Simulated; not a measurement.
# CuF4Cd, PBE: a self-consistent calculation at fixed positions

Program: an electronic-structure code (development build), plane waves with its own PAW datasets. The system is an isolated atom, molecule or cluster in a periodic box.

## Input

Lengths are in Å, energies in eV and positions fractional. Keys for the starting density, mixing and convergence are left out.

```yaml
crystal:
  lattice:
    - [12.877941, 0.0, 0.0]
    - [0.0, 12.418749, 0.0]
    - [0.0, 0.0, 14.231851]
  atoms:
    - { symbol: Cu, position: [0.494877003, 0.50055283, 0.416807783], spin: 1 }
    - { symbol: F, position: [0.409183961, 0.579752215, 0.350398471] }
    - { symbol: F, position: [0.58606303, 0.416719903, 0.487284173] }
    - { symbol: F, position: [0.612762722, 0.598444356, 0.41200793] }
    - { symbol: F, position: [0.387237278, 0.407664594, 0.423792677] }
    - { symbol: Cd, position: [0.5687022, 0.401555644, 0.649601529] }
kpoints:
  mp_grid: { grid: [1, 1, 1], shift: [0.0, 0.0, 0.0] }
magnetization:
  spin_polarized: true
scf:
  occupations: { method: fermi_dirac }
hamiltonian:
  pseudopotentials: { kind: paw }
  xc: pbe
total_charge: 1
basis:
  ecutwfc: 420
```

## Result

- Free energy: -18099.3835 eV per cell, -3016.5639 eV per atom (its zero depends on the PAW datasets)
- Energy extrapolated to zero smearing: -18099.2678 eV per cell
- Valence electrons: 66
- k-points at the start of the run: 1
- Spin: collinear
- Total spin moment of the cell: about 0.1 μB

Electrons near each atom are the smooth valence density's integral over a sphere (radii in Å: Cu 1.40, F 0.96, Cd 1.40). The spheres may overlap, only waves up to 11 Å⁻¹ are summed, and the values aren't ionic charges. The spin moments are the program's own, from other spheres that don't overlap.

| Atom | Electrons | Spin moment, μB |
|---|---|---|
| Cu 1 | 19.35 | -0.06 |
| F 2 | 6.55 | -0.06 |
| F 3 | 6.60 | 0.04 |
| F 4 | 6.48 | -0.19 |
| F 5 | 6.54 | -0.07 |
| Cd 6 | 18.24 | 0.10 |

Long-wave Fourier components of the smooth valence density, as its integral over the cell times exp(-iG·r), in electrons:

| h k l | d, Å | Re | Im |
|---|---|---|---|
| 0 0 1 | 14.232 | -50.3 | -7.25 |
| 1 0 0 | 12.878 | -57.6 | 7.03 |
| 0 1 0 | 12.419 | -57.1 | -10.6 |
| 1 0 1 | 9.549 | 35.0 | 0.68 |
| 1 0 -1 | 9.549 | 52.8 | -11.1 |
| 0 1 1 | 9.357 | 55.1 | 15.6 |
| 0 1 -1 | 9.357 | 32.5 | -0.27 |
| 1 1 0 | 8.939 | 53.0 | 4.18 |
| 1 -1 0 | 8.939 | 47.3 | -14.9 |
| 1 1 1 | 7.570 | -42.0 | -5.10 |
| 1 1 -1 | 7.570 | -37.0 | -0.40 |
| 1 -1 1 | 7.570 | -20.3 | -0.31 |
| 1 -1 -1 | 7.570 | -54.8 | 22.0 |
| 0 0 2 | 7.116 | 15.2 | 17.4 |

This state isn't known to be the ground state.
